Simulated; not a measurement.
# As4B2Rb6, a composed functional: a self-consistent calculation at fixed positions

Program: an electronic-structure code (development build), plane waves with its own PAW datasets. The cell is strained, with displaced atoms. It was generated, and needn't be a real material.

## Input

Lengths are in Å, energies in eV and positions fractional. Keys for the starting density, mixing and convergence are left out.

```yaml
crystal:
  lattice:
    - [4.909284, 4.692847, -0.108667]
    - [4.855141, -4.636818, -0.097215]
    - [3.657148, 0.030817, -9.200485]
  atoms:
    - { symbol: As, position: [0.107099, 0.661345, 0.641682] }
    - { symbol: As, position: [0.363998, 0.910614, 0.85049] }
    - { symbol: As, position: [0.90066, 0.332055, 0.36982] }
    - { symbol: As, position: [0.669878, 0.094222, 0.133138] }
    - { symbol: B, position: [0.232705, 0.772668, 0.753465] }
    - { symbol: B, position: [0.802004, 0.1899, 0.252471] }
    - { symbol: Rb, position: [0.147449, 0.858655, 0.249991] }
    - { symbol: Rb, position: [0.861042, 0.18342, 0.754786] }
    - { symbol: Rb, position: [0.352514, 0.264643, 0.506111] }
    - { symbol: Rb, position: [0.753743, 0.655299, 0.974107] }
    - { symbol: Rb, position: [0.659448, 0.777726, 0.476625] }
    - { symbol: Rb, position: [0.224079, 0.349472, 0.011489] }
kpoints:
  mp_grid: { grid: [3, 3, 2], shift: [0.0, 0.5, 0.0] }
magnetization:
  spin_polarized: false
scf:
  occupations: { method: gaussian, width: 0.1053 }
  lower_state_search: "off"
hamiltonian:
  pseudopotentials: { kind: paw }
  xc: { exchange: rpw86, correlation: pbe }
basis:
  ecutwfc: 420
```

## Result

- Free energy: -39699.3959 eV per cell, -3308.2830 eV per atom (its zero depends on the PAW datasets)
- Energy extrapolated to zero smearing: -39699.3959 eV per cell
- Valence electrons: 120
- k-points at the start of the run: 10
- Spin: not polarised

Electrons near each atom are the smooth valence density's integral over a sphere (radii in Å: As 1.40, B 1.15, Rb 1.40). The spheres may overlap, only waves up to 11 Å⁻¹ are summed, and the values aren't ionic charges.

| Atom | Electrons |
|---|---|
| As 1 | 14.23 |
| As 2 | 14.19 |
| As 3 | 14.14 |
| As 4 | 14.18 |
| B 5 | 2.89 |
| B 6 | 2.81 |
| Rb 7 | 7.46 |
| Rb 8 | 7.45 |
| Rb 9 | 7.46 |
| Rb 10 | 7.46 |
| Rb 11 | 7.47 |
| Rb 12 | 7.46 |

Long-wave Fourier components of the smooth valence density, as the integral over the cell of the density times exp(-iG·r), in electrons:

| h k l | d, Å | Re | Im |
|---|---|---|---|
| 0 0 1 | 9.121 | -0.54 | 1.49 |
| 1 0 0 | 6.508 | 9.56 | 1.18 |
| 0 1 0 | 6.445 | 10.2 | -1.44 |
| 1 0 1 | 6.190 | 8.42 | -0.34 |
| 0 1 1 | 6.123 | -7.17 | -2.34 |
| 1 1 1 | 4.852 | -0.11 | -3.05 |
| 1 0 -1 | 4.706 | -35.5 | 3.47 |
| 0 1 -1 | 4.687 | 35.2 | 2.31 |
| 1 -1 0 | 4.665 | -35.4 | 5.40 |
| 0 0 2 | 4.561 | -1.17 | 2.58 |
| 1 1 0 | 4.499 | -2.62 | -0.62 |
| 1 0 2 | 4.359 | -13.2 | 1.28 |
| 0 1 2 | 4.332 | -12.0 | -2.42 |
| 1 -1 1 | 4.157 | 6.35 | -2.93 |

This state isn't known to be the ground state.
